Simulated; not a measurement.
# Dy5Rh10Si10, PBE: a self-consistent calculation at fixed positions

Program: an electronic-structure code (development build), plane waves with its own PAW datasets. The cell is a slab in vacuum. It was generated, and needn't be a real material.

## Input

Lengths are in Å, energies in eV and positions fractional. Keys for the starting density, mixing and convergence are left out.

```yaml
crystal:
  lattice:
    - [5.848509, 0.0, 0.0]
    - [2.817367, 5.241467, 0.0]
    - [0.0, 0.0, 25.312333]
  atoms:
    - { symbol: Dy, position: [0.115273, 0.016137, 0.027386] }
    - { symbol: Dy, position: [0.61536, 0.031218, 0.14321] }
    - { symbol: Dy, position: [0.134825, 0.048781, 0.257931] }
    - { symbol: Dy, position: [0.582724, 0.072635, 0.37054] }
    - { symbol: Dy, position: [0.111782, 0.062566, 0.488399] }
    - { symbol: Rh, position: [0.609734, 0.509593, 0.085116] }
    - { symbol: Rh, position: [0.109792, 0.535106, 0.203741] }
    - { symbol: Rh, position: [0.608013, 0.55995, 0.314734] }
    - { symbol: Rh, position: [0.105513, 0.560912, 0.432053] }
    - { symbol: Rh, position: [0.608798, 0.579673, 0.547581] }
    - { symbol: Rh, position: [0.142676, 0.506016, 0.083466] }
    - { symbol: Rh, position: [0.622436, 0.527133, 0.201881] }
    - { symbol: Rh, position: [0.102133, 0.547923, 0.312969] }
    - { symbol: Rh, position: [0.609393, 0.583164, 0.432537] }
    - { symbol: Rh, position: [0.095365, 0.58609, 0.54875] }
    - { symbol: Si, position: [0.511422, 0.232226, 0.02914] }
    - { symbol: Si, position: [0.997188, 0.254875, 0.14467] }
    - { symbol: Si, position: [0.50658, 0.263284, 0.25853] }
    - { symbol: Si, position: [0.993771, 0.284375, 0.374109] }
    - { symbol: Si, position: [0.489985, 0.282797, 0.486827] }
    - { symbol: Si, position: [0.743866, 0.760133, 0.027408] }
    - { symbol: Si, position: [0.234076, 0.773918, 0.143866] }
    - { symbol: Si, position: [0.736809, 0.80511, 0.260187] }
    - { symbol: Si, position: [0.206072, 0.817702, 0.378903] }
    - { symbol: Si, position: [0.719721, 0.843639, 0.490325] }
kpoints:
  mp_grid: { grid: [4, 4, 1], shift: [0.0, 0.5, 0.0] }
magnetization:
  spin_polarized: false
scf:
  occupations: { method: fermi_dirac }
  lower_state_search: "off"
hamiltonian:
  pseudopotentials: { kind: paw }
  xc: pbe
basis:
  ecutwfc: 420
```

## Result

- Free energy: -123412.4889 eV per cell, -4936.4996 eV per atom (its zero depends on the PAW datasets)
- Energy extrapolated to zero smearing: -123410.3540 eV per cell
- Valence electrons: 310
- k-points at the start of the run: 8
- Spin: not polarised

Electrons near each atom are the smooth valence density's integral over a sphere (radii in Å: Dy 1.40, Rh 1.40, Si 1.40). The spheres may overlap, only waves up to 11 Å⁻¹ are summed, and the values aren't ionic charges.

| Atom | Electrons |
|---|---|
| Dy 1 | 17.79 |
| Dy 2 | 17.83 |
| Dy 3 | 17.85 |
| Dy 4 | 17.84 |
| Dy 5 | 17.81 |
| Rh 6 | 16.33 |
| Rh 7 | 16.36 |
| Rh 8 | 16.30 |
| Rh 9 | 16.37 |
| Rh 10 | 16.02 |
| Rh 11 | 16.32 |
| Rh 12 | 16.33 |
| Rh 13 | 16.35 |
| Rh 14 | 16.28 |
| Rh 15 | 16.00 |
| Si 16 | 3.35 |
| Si 17 | 3.50 |
| Si 18 | 3.61 |
| Si 19 | 3.53 |
| Si 20 | 3.45 |
| Si 21 | 3.23 |
| Si 22 | 3.61 |
| Si 23 | 3.78 |
| Si 24 | 3.60 |
| Si 25 | 3.66 |

Long-wave Fourier components of the smooth valence density, as its integral over the cell times exp(-iG·r), in electrons:

| h k l | d, Å | Re | Im |
|---|---|---|---|
| 0 0 1 | 25.312 | -41.0 | -160 |
| 0 0 2 | 12.656 | 32.7 | -19.3 |
| 0 0 3 | 8.437 | -27.5 | -26.6 |
| 0 0 4 | 6.328 | 20.6 | -31.0 |
| 0 1 0 | 5.242 | -53.5 | 19.3 |
| 1 0 0 | 5.152 | 6.48 | -11.4 |
| 0 1 1 | 5.133 | 25.8 | 7.38 |
| 0 1 -1 | 5.133 | 22.4 | -42.6 |
| 1 1 0 | 5.063 | 1.34 | -11.7 |
| 0 0 5 | 5.062 | -11.9 | -7.23 |
| 1 0 1 | 5.048 | -2.23 | 4.48 |
| 1 0 -1 | 5.048 | -0.60 | -6.13 |
| 1 1 1 | 4.965 | 8.45 | 10.5 |
| 1 1 -1 | 4.965 | 6.11 | -1.22 |

This state isn't known to be the ground state.
